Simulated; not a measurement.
# Ga2Hf4, r2SCANh: a self-consistent calculation at fixed positions

Program: an electronic-structure code (development build), plane waves with its own PAW datasets. The cell is strained, with displaced atoms. It was generated, and needn't be a real material.

## Input

Lengths are in Å, energies in eV and positions fractional. Keys for the starting density, mixing and convergence are left out.

```yaml
crystal:
  lattice:
    - [0.092149, 0.028107, 5.19911]
    - [3.461274, -3.410183, 2.64002]
    - [3.281983, 3.323041, -2.523572]
  atoms:
    - { symbol: Ga, position: [0.238839, 0.005505, 0.990753] }
    - { symbol: Ga, position: [0.764159, 0.998109, 0.009122] }
    - { symbol: Hf, position: [0.662387, 0.46887, 0.831427] }
    - { symbol: Hf, position: [0.16092, 0.171686, 0.508196] }
    - { symbol: Hf, position: [0.369143, 0.493046, 0.195474] }
    - { symbol: Hf, position: [0.852549, 0.82458, 0.51333] }
kpoints:
  mp_grid: { grid: [3, 2, 2], shift: [0, 0, 0] }
magnetization:
  spin_polarized: false
scf:
  occupations: { method: fermi_dirac }
hamiltonian:
  pseudopotentials: { kind: paw }
  xc: r2scanh
basis:
  ecutwfc: 500
```

## Result

The hybrid ran on the mesh above. Its free energy and density were then corrected to a 4×4×4 mesh, by adding the change that an r2SCAN run showed between the two meshes.

- Free energy: -70507.0049 eV per cell, -11751.1675 eV per atom (its zero depends on the PAW datasets)
- Valence electrons: 130
- k-points at the start of the run: 8
- Spin: not polarised

Electrons near each atom are the smooth valence density's integral over a sphere (radii in Å: Ga 1.40, Hf 1.40). The spheres may overlap, only waves up to 11 Å⁻¹ are summed, and the values aren't ionic charges.

| Atom | Electrons |
|---|---|
| Ga 1 | 12.56 |
| Ga 2 | 12.57 |
| Hf 3 | 23.91 |
| Hf 4 | 23.89 |
| Hf 5 | 23.85 |
| Hf 6 | 23.86 |

Long-wave Fourier components of the smooth valence density, as its integral over the cell times exp(-iG·r), in electrons:

| h k l | d, Å | Re | Im |
|---|---|---|---|
| 0 1 0 | 4.836 | -0.84 | -5.26 |
| 0 0 1 | 4.711 | -3.32 | 1.44 |
| 1 1 0 | 4.187 | 9.30 | 1.14 |
| 1 0 0 | 4.143 | 0.21 | 1.48 |
| 1 1 -1 | 4.097 | 3.23 | -1.03 |
| 1 0 -1 | 4.047 | -2.78 | -0.85 |
| 0 1 -1 | 3.380 | -14.9 | -5.21 |
| 0 1 1 | 3.369 | -11.1 | 0.34 |
| 1 2 0 | 2.660 | -53.8 | -2.61 |
| 1 2 -1 | 2.639 | 41.4 | 3.89 |
| 1 1 1 | 2.629 | 46.2 | -3.34 |
| 1 -1 0 | 2.626 | 49.5 | -5.38 |
| 1 0 1 | 2.621 | -45.9 | 7.58 |
| 1 -1 -1 | 2.599 | -46.9 | 1.82 |

This state isn't known to be the ground state.
